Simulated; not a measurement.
# Ru4Mn4V3Co3, PBE: a self-consistent calculation at fixed positions

Program: an electronic-structure code (development build), plane waves with its own PAW datasets. The cell is a stack of two films. It was generated, and needn't be a real material.

## Input

Lengths are in Å, energies in eV and positions fractional. Keys for the starting density, mixing and convergence are left out.

```yaml
crystal:
  lattice:
    - [3.007894, -0.000306, -0.00062]
    - [0.000306, -3.007992, -0.000134]
    - [-0.004537, 0.000982, 22.022131]
  atoms:
    - { symbol: Ru, position: [0.92514, 0.183212, 0.108685] }
    - { symbol: Ru, position: [0.926433, 0.158909, 0.256295] }
    - { symbol: Ru, position: [0.008537, 0.236492, 0.411857] }
    - { symbol: Ru, position: [0.975878, 0.208982, 0.550865] }
    - { symbol: Mn, position: [0.424164, 0.72179, 0.038241] }
    - { symbol: Mn, position: [0.441649, 0.703578, 0.189409] }
    - { symbol: Mn, position: [0.45863, 0.703637, 0.335282] }
    - { symbol: Mn, position: [0.457586, 0.703574, 0.486409] }
    - { symbol: V, position: [0.071155, 0.333813, 0.698681] }
    - { symbol: V, position: [0.073391, 0.292796, 0.82794] }
    - { symbol: V, position: [0.07827, 0.250289, 0.950529] }
    - { symbol: Co, position: [0.603405, 0.857726, 0.635874] }
    - { symbol: Co, position: [0.555415, 0.838167, 0.760109] }
    - { symbol: Co, position: [0.582504, 0.869018, 0.889338] }
kpoints:
  mp_grid: { grid: [6, 6, 1], shift: [0.5, 0.5, 0.0] }
magnetization:
  spin_polarized: false
scf:
  occupations: { method: fermi_dirac }
  lower_state_search: "off"
hamiltonian:
  pseudopotentials: { kind: paw }
  xc: pbe
basis:
  ecutwfc: 420
```

## Result

- Free energy: -63220.6183 eV per cell, -4515.7584 eV per atom (its zero depends on the PAW datasets)
- Energy extrapolated to zero smearing: -63220.0930 eV per cell
- Valence electrons: 214
- k-points at the start of the run: 18
- Spin: not polarised

Electrons near each atom are the smooth valence density's integral over a sphere (radii in Å: Ru 1.40, Mn 1.40, V 1.40, Co 1.39). The spheres may overlap, only waves up to 11 Å⁻¹ are summed, and the values aren't ionic charges.

| Atom | Electrons |
|---|---|
| Ru 1 | 14.99 |
| Ru 2 | 15.06 |
| Ru 3 | 15.01 |
| Ru 4 | 15.05 |
| Mn 5 | 14.46 |
| Mn 6 | 14.56 |
| Mn 7 | 14.41 |
| Mn 8 | 14.71 |
| V 9 | 12.37 |
| V 10 | 12.38 |
| V 11 | 12.22 |
| Co 12 | 16.73 |
| Co 13 | 16.89 |
| Co 14 | 17.06 |

Long-wave Fourier components of the smooth valence density, as its integral over the cell times exp(-iG·r), in electrons:

| h k l | d, Å | Re | Im |
|---|---|---|---|
| 0 0 1 | 22.022 | -2.11 | 7.32 |
| 0 0 2 | 11.011 | -5.78 | 1.37 |
| 0 0 3 | 7.341 | -6.27 | 0.08 |
| 0 0 4 | 5.505 | -1.61 | 2.63 |
| 0 0 5 | 4.404 | -9.67 | -4.68 |
| 0 0 6 | 3.670 | -6.13 | -8.23 |
| 0 0 7 | 3.146 | -15.7 | -8.13 |
| 0 1 0 | 3.008 | 18.5 | 10.5 |
| 1 0 0 | 3.008 | -13.2 | 2.62 |
| 1 0 -1 | 2.980 | 4.20 | 1.95 |
| 0 1 -1 | 2.980 | 5.79 | -9.86 |
| 0 1 1 | 2.980 | 1.35 | 11.9 |
| 1 0 1 | 2.980 | -9.77 | -9.78 |
| 1 0 -2 | 2.902 | -1.47 | -7.02 |

This state isn't known to be the ground state.
